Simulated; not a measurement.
# KScRh2, PBE0: a self-consistent calculation at fixed positions

Program: an electronic-structure code (development build), plane waves with its own PAW datasets. The cell is a known structure type with other elements put in, at an estimated volume. It was generated, and needn't be a real material.

## Input

Lengths are in Å, energies in eV and positions fractional. Keys for the starting density, mixing and convergence are left out.

```yaml
crystal:
  lattice:
    - [3.869797, 0.0, 0.0]
    - [-1.934898, 3.351343, 0.0]
    - [-1.934898, 1.117114, 6.885346]
  atoms:
    - { symbol: K, position: [0.0, 0.0, 0.0] }
    - { symbol: Sc, position: [0.5, 0.5, 0.5] }
    - { symbol: Rh, position: [0.2401, 0.7599, 0.7203] }
    - { symbol: Rh, position: [0.7599, 0.2401, 0.2797] }
kpoints:
  mp_grid: { grid: [3, 3, 2], shift: [0, 0, 0] }
magnetization:
  spin_polarized: false
scf:
  occupations: { method: fermi_dirac }
hamiltonian:
  pseudopotentials: { kind: paw }
  xc: pbe0
basis:
  ecutwfc: 420
```

## Result

The hybrid ran on the mesh above. Its free energy and density were then corrected to a 5×5×3 mesh, by adding the change that a PBE run showed between the two meshes.

- Free energy: -16482.1452 eV per cell, -4120.5363 eV per atom (its zero depends on the PAW datasets)
- Valence electrons: 54
- k-points at the start of the run: 8
- Spin: not polarised

Electrons near each atom are the smooth valence density's integral over a sphere (radii in Å: K 1.40, Sc 1.40, Rh 1.40). The spheres may overlap, only waves up to 11 Å⁻¹ are summed, and the values aren't ionic charges.

| Atom | Electrons |
|---|---|
| K 1 | 7.99 |
| Sc 2 | 9.52 |
| Rh 3 | 16.20 |
| Rh 4 | 16.20 |

Long-wave Fourier components of the smooth valence density, as its integral over the cell times exp(-iG·r), in electrons:

| h k l | d, Å | Re | Im |
|---|---|---|---|
| 0 0 1 | 6.885 | -7.63 | 0.00 |
| 0 0 2 | 3.443 | -9.75 | 0.00 |
| 1 0 0 | 3.308 | 0.22 | 0.00 |
| 1 -1 -1 | 3.308 | 0.21 | 0.00 |
| 0 1 0 | 3.308 | 0.22 | 0.00 |
| 1 -1 0 | 3.188 | -10.7 | 0.00 |
| 1 0 -1 | 3.188 | -10.7 | 0.00 |
| 0 1 1 | 3.188 | -10.7 | 0.00 |
| 0 1 -1 | 2.811 | 30.3 | 0.00 |
| 1 0 1 | 2.811 | 30.3 | 0.00 |
| 1 -1 -2 | 2.811 | 30.3 | 0.00 |
| 0 1 2 | 2.603 | 4.77 | 0.00 |
| 1 0 -2 | 2.603 | 4.77 | 0.00 |
| 1 -1 1 | 2.603 | 4.78 | 0.00 |

This state isn't known to be the ground state.
